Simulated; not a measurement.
# In5IrYb, LDA: a self-consistent calculation at fixed positions

Program: an electronic-structure code (development build), plane waves with its own PAW datasets. The cell is strained, with displaced atoms. It was generated, and needn't be a real material.

## Input

Lengths are in Å, energies in eV and positions fractional. Keys for the starting density, mixing and convergence are left out.

```yaml
crystal:
  lattice:
    - [4.732083, 0.06013, 0.037152]
    - [0.06013, 4.702751, -0.039411]
    - [0.059529, -0.063149, 7.459364]
  atoms:
    - { symbol: In, position: [0.514033, 0.513235, 0.989635] }
    - { symbol: Ir, position: [0.986889, 0.996589, 0.507184] }
    - { symbol: In, position: [0.498538, 0.026739, 0.306961] }
    - { symbol: In, position: [0.014725, 0.491603, 0.302346] }
    - { symbol: In, position: [0.495411, 0.992084, 0.695915] }
    - { symbol: In, position: [0.007731, 0.543742, 0.702503] }
    - { symbol: Yb, position: [0.976775, 0.006442, 0.003694] }
kpoints:
  mp_grid: { grid: [4, 4, 3], shift: [0.5, 0.5, 0.5] }
magnetization:
  spin_polarized: false
scf:
  occupations: { method: fermi_dirac }
  lower_state_search: "off"
hamiltonian:
  pseudopotentials: { kind: paw }
  xc: lda
basis:
  ecutwfc: 420
```

## Result

- Free energy: -52512.2471 eV per cell, -7501.7496 eV per atom (its zero depends on the PAW datasets)
- Energy extrapolated to zero smearing: -52512.1733 eV per cell
- Valence electrons: 106
- k-points at the start of the run: 24
- Spin: not polarised

Electrons near each atom are the smooth valence density's integral over a sphere (radii in Å: In 1.40, Ir 1.40, Yb 1.40). The spheres may overlap, only waves up to 11 Å⁻¹ are summed, and the values aren't ionic charges.

| Atom | Electrons |
|---|---|
| In 1 | 11.49 |
| Ir 2 | 16.00 |
| In 3 | 11.53 |
| In 4 | 11.52 |
| In 5 | 11.56 |
| In 6 | 11.58 |
| Yb 7 | 22.07 |

Long-wave Fourier components of the smooth valence density, as the integral over the cell of the density times exp(-iG·r), in electrons:

| h k l | d, Å | Re | Im |
|---|---|---|---|
| 0 0 1 | 7.458 | 3.16 | 1.13 |
| 1 0 0 | 4.731 | 23.3 | 3.15 |
| 0 1 0 | 4.701 | 23.8 | 1.35 |
| 1 0 1 | 4.024 | -2.72 | 2.67 |
| 0 1 -1 | 4.008 | 1.22 | -0.39 |
| 1 0 -1 | 3.966 | -2.17 | 3.47 |
| 0 1 1 | 3.946 | -8.35 | -0.53 |
| 0 0 2 | 3.729 | 11.1 | -0.10 |
| 1 1 0 | 3.378 | 3.91 | 5.24 |
| 1 -1 0 | 3.292 | 3.71 | 1.90 |
| 1 1 -1 | 3.078 | 24.1 | -2.43 |
| 1 1 1 | 3.076 | 23.5 | -0.90 |
| 1 -1 1 | 3.038 | 24.9 | 3.45 |
| 1 -1 -1 | 2.986 | 22.0 | 2.52 |

This state isn't known to be the ground state.
